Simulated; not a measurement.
# Os2LuB2, r2SCAN with spin-orbit coupling: a self-consistent calculation at fixed positions

Program: an electronic-structure code (development build), plane waves with its own PAW datasets. The cell is a known structure type with other elements put in, then strained and with its atoms displaced. It was generated, and needn't be a real material.

## Input

Lengths are in Å, energies in eV and positions fractional. Keys for the starting density, mixing and convergence are left out.

```yaml
crystal:
  lattice:
    - [-0.002518, 3.921469, 0.097173]
    - [3.731386, -0.002518, -0.0051]
    - [1.87036, 1.84657, -4.393381]
  atoms:
    - { symbol: Os, position: [0.758151, 0.23994, 0.488933] }
    - { symbol: Os, position: [0.26433, 0.736455, 0.490114] }
    - { symbol: Lu, position: [0.971988, 0.998489, 0.020598] }
    - { symbol: B, position: [0.38523, 0.370473, 0.251932] }
    - { symbol: B, position: [0.626611, 0.617688, 0.75103] }
kpoints:
  mp_grid: { grid: [5, 5, 4], shift: [0.0, 0.0, 0.5] }
magnetization:
  noncollinear: true
  spin_orbit: true
scf:
  occupations: { method: fermi_dirac }
hamiltonian:
  pseudopotentials: { kind: paw_fr }
  xc: r2scan
basis:
  ecutwfc: 500
```

## Result

- Free energy: -37779.5511 eV per cell, -7555.9102 eV per atom (its zero depends on the PAW datasets)
- Energy extrapolated to zero smearing: -37779.5086 eV per cell
- Valence electrons: 63
- k-points at the start of the run: 50
- Spin: spinor wavefunctions, with every site's spin moment under 0.01 μB

Electrons near each atom are the smooth valence density's integral over a sphere (radii in Å: Os 1.40, Lu 1.40, B 1.15). The spheres may overlap, only waves up to 11 Å⁻¹ are summed, and the values aren't ionic charges.

| Atom | Electrons |
|---|---|
| Os 1 | 15.39 |
| Os 2 | 15.38 |
| Lu 3 | 23.09 |
| B 4 | 3.15 |
| B 5 | 2.98 |

Long-wave Fourier components of the smooth valence density, as its integral over the cell times exp(-iG·r), in electrons:

| h k l | d, Å | Re | Im |
|---|---|---|---|
| 0 0 1 | 4.435 | -4.01 | -4.31 |
| 1 0 0 | 3.652 | 15.8 | 3.49 |
| 1 0 1 | 3.519 | 16.9 | 0.99 |
| 0 1 1 | 3.443 | 16.2 | -2.28 |
| 0 1 0 | 3.436 | 15.9 | 0.07 |
| 1 -1 0 | 2.704 | 2.15 | 4.89 |
| 1 1 1 | 2.700 | 2.22 | -0.27 |
| 1 0 -1 | 2.419 | 15.7 | 4.38 |
| 1 -1 -1 | 2.347 | 27.0 | 1.42 |
| 1 1 0 | 2.341 | 27.6 | 2.72 |
| 0 1 2 | 2.320 | 15.0 | -3.52 |
| 0 1 -1 | 2.314 | 15.5 | 2.04 |
| 1 0 2 | 2.305 | 15.1 | -1.27 |
| 1 1 2 | 2.274 | 26.6 | 0.69 |

This state isn't known to be the ground state.
